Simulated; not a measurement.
# Se4Na4K4, PBE with spin-orbit coupling: a self-consistent calculation at fixed positions

Program: an electronic-structure code (development build), plane waves with its own PAW datasets. The cell matches entry 7222980 of the Crystallography Open Database, at 0.980 times its volume per atom.

## Input

Lengths are in Å, energies in eV and positions fractional. Keys for the starting density, mixing and convergence are left out.

```yaml
crystal:
  lattice:
    - [8.009872, 0.0, 0.0]
    - [0.0, 4.78526, 0.0]
    - [0.0, 0.0, 8.593998]
  atoms:
    - { symbol: Se, position: [0.2214, 0.25, 0.3956] }
    - { symbol: Se, position: [0.2786, 0.75, 0.8956] }
    - { symbol: Se, position: [0.7214, 0.25, 0.1044] }
    - { symbol: Se, position: [0.7786, 0.75, 0.6044] }
    - { symbol: Na, position: [0.353, 0.25, 0.0757] }
    - { symbol: Na, position: [0.147, 0.75, 0.5757] }
    - { symbol: Na, position: [0.853, 0.25, 0.4243] }
    - { symbol: Na, position: [0.647, 0.75, 0.9243] }
    - { symbol: K, position: [0.4867, 0.25, 0.6847] }
    - { symbol: K, position: [0.0133, 0.75, 0.1847] }
    - { symbol: K, position: [0.9867, 0.25, 0.8153] }
    - { symbol: K, position: [0.5133, 0.75, 0.3153] }
kpoints:
  mp_grid: { grid: [3, 4, 2], shift: [0.0, 0.0, 0.0] }
magnetization:
  noncollinear: true
  spin_orbit: true
scf:
  occupations: { method: fermi_dirac }
hamiltonian:
  pseudopotentials: { kind: paw_fr }
  xc: pbe
basis:
  ecutwfc: 420
```

## Result

- Free energy: -33987.1989 eV per cell, -2832.2666 eV per atom (its zero depends on the PAW datasets)
- Energy extrapolated to zero smearing: -33987.1989 eV per cell
- Valence electrons: 136
- k-points at the start of the run: 12
- Spin: spinor wavefunctions, with every site's spin moment under 0.01 μB

Electrons near each atom are the smooth valence density's integral over a sphere (radii in Å: Se 1.40, Na 1.40, K 1.40). The spheres may overlap, only waves up to 11 Å⁻¹ are summed, and the values aren't ionic charges.

| Atom | Electrons |
|---|---|
| Se 1 | 15.03 |
| Se 2 | 15.03 |
| Se 3 | 15.03 |
| Se 4 | 15.03 |
| Na 5 | 8.29 |
| Na 6 | 8.29 |
| Na 7 | 8.29 |
| Na 8 | 8.29 |
| K 9 | 7.84 |
| K 10 | 7.84 |
| K 11 | 7.84 |
| K 12 | 7.84 |

Long-wave Fourier components of the smooth valence density, as the integral over the cell of the density times exp(-iG·r), in electrons:

| h k l | d, Å | Re | Im |
|---|---|---|---|
| 1 0 1 | 5.859 | -13.8 | 0.00 |
| 1 0 -1 | 5.859 | -13.8 | 0.00 |
| 0 0 2 | 4.297 | 13.3 | 0.00 |
| 0 1 1 | 4.181 | -22.3 | 0.00 |
| 0 1 -1 | 4.181 | 22.3 | 0.00 |
| 2 0 0 | 4.005 | -31.7 | 0.00 |
| 1 0 2 | 3.787 | 27.6 | 0.00 |
| 1 0 -2 | 3.787 | -27.6 | 0.00 |
| 1 1 1 | 3.706 | 19.2 | 0.00 |
| 1 1 -1 | 3.706 | 19.2 | 0.00 |
| 1 -1 1 | 3.706 | -19.2 | 0.00 |
| 1 -1 -1 | 3.706 | -19.2 | 0.00 |
| 2 0 1 | 3.630 | -1.58 | 0.00 |
| 2 0 -1 | 3.630 | 1.58 | 0.00 |

This state isn't known to be the ground state.
